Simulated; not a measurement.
# Sr2Cd2F2, LDA with spin-orbit coupling: a self-consistent calculation at fixed positions

Program: an electronic-structure code (development build), plane waves with its own PAW datasets. The cell is a known structure type with other elements put in, at an estimated volume. It was generated, and needn't be a real material.

## Input

Lengths are in Å, energies in eV and positions fractional. Keys for the starting density, mixing and convergence are left out.

```yaml
crystal:
  lattice:
    - [4.323998, 0.0, 0.0]
    - [0.0, 4.323998, 0.0]
    - [0.0, 0.0, 7.137282]
  atoms:
    - { symbol: Sr, position: [0.25, 0.25, 0.1911] }
    - { symbol: Sr, position: [0.75, 0.75, 0.8089] }
    - { symbol: Cd, position: [0.25, 0.25, 0.6497] }
    - { symbol: Cd, position: [0.75, 0.75, 0.3503] }
    - { symbol: F, position: [0.75, 0.25, 0.0] }
    - { symbol: F, position: [0.25, 0.75, 0.0] }
kpoints:
  mp_grid: { grid: [4, 4, 3], shift: [0.5, 0.5, 0.0] }
magnetization:
  noncollinear: true
  spin_orbit: true
scf:
  occupations: { method: fermi_dirac }
hamiltonian:
  pseudopotentials: { kind: paw_fr }
  xc: lda
basis:
  ecutwfc: 420
```

## Result

- Free energy: -24723.9356 eV per cell, -4120.6559 eV per atom (its zero depends on the PAW datasets)
- Energy extrapolated to zero smearing: -24723.9203 eV per cell
- Valence electrons: 74
- k-points at the start of the run: 6
- Spin: spinor wavefunctions, with every site's spin moment under 0.01 μB

Electrons near each atom are the smooth valence density's integral over a sphere (radii in Å: Sr 1.40, Cd 1.40, F 0.96). The spheres may overlap, only waves up to 11 Å⁻¹ are summed, and the values aren't ionic charges.

| Atom | Electrons |
|---|---|
| Sr 1 | 8.05 |
| Sr 2 | 8.05 |
| Cd 3 | 18.75 |
| Cd 4 | 18.75 |
| F 5 | 6.67 |
| F 6 | 6.67 |

Long-wave Fourier components of the smooth valence density, as its integral over the cell times exp(-iG·r), in electrons:

| h k l | d, Å | Re | Im |
|---|---|---|---|
| 0 0 1 | 7.137 | -2.29 | 0.00 |
| 0 1 1 | 3.698 | 13.9 | 0.00 |
| 0 1 -1 | 3.698 | -13.9 | 0.00 |
| 1 0 1 | 3.698 | 13.9 | 0.00 |
| 1 0 -1 | 3.698 | -13.9 | 0.00 |
| 0 0 2 | 3.569 | -5.43 | 0.00 |
| 1 1 0 | 3.058 | -25.4 | 0.00 |
| 1 -1 0 | 3.058 | 25.4 | 0.00 |
| 1 1 1 | 2.811 | 22.5 | 0.00 |
| 1 1 -1 | 2.811 | 22.5 | 0.00 |
| 1 -1 1 | 2.811 | -22.5 | 0.00 |
| 1 -1 -1 | 2.811 | -22.5 | 0.00 |
| 0 1 2 | 2.752 | -29.7 | 0.00 |
| 0 1 -2 | 2.752 | 29.7 | 0.00 |

This state isn't known to be the ground state.
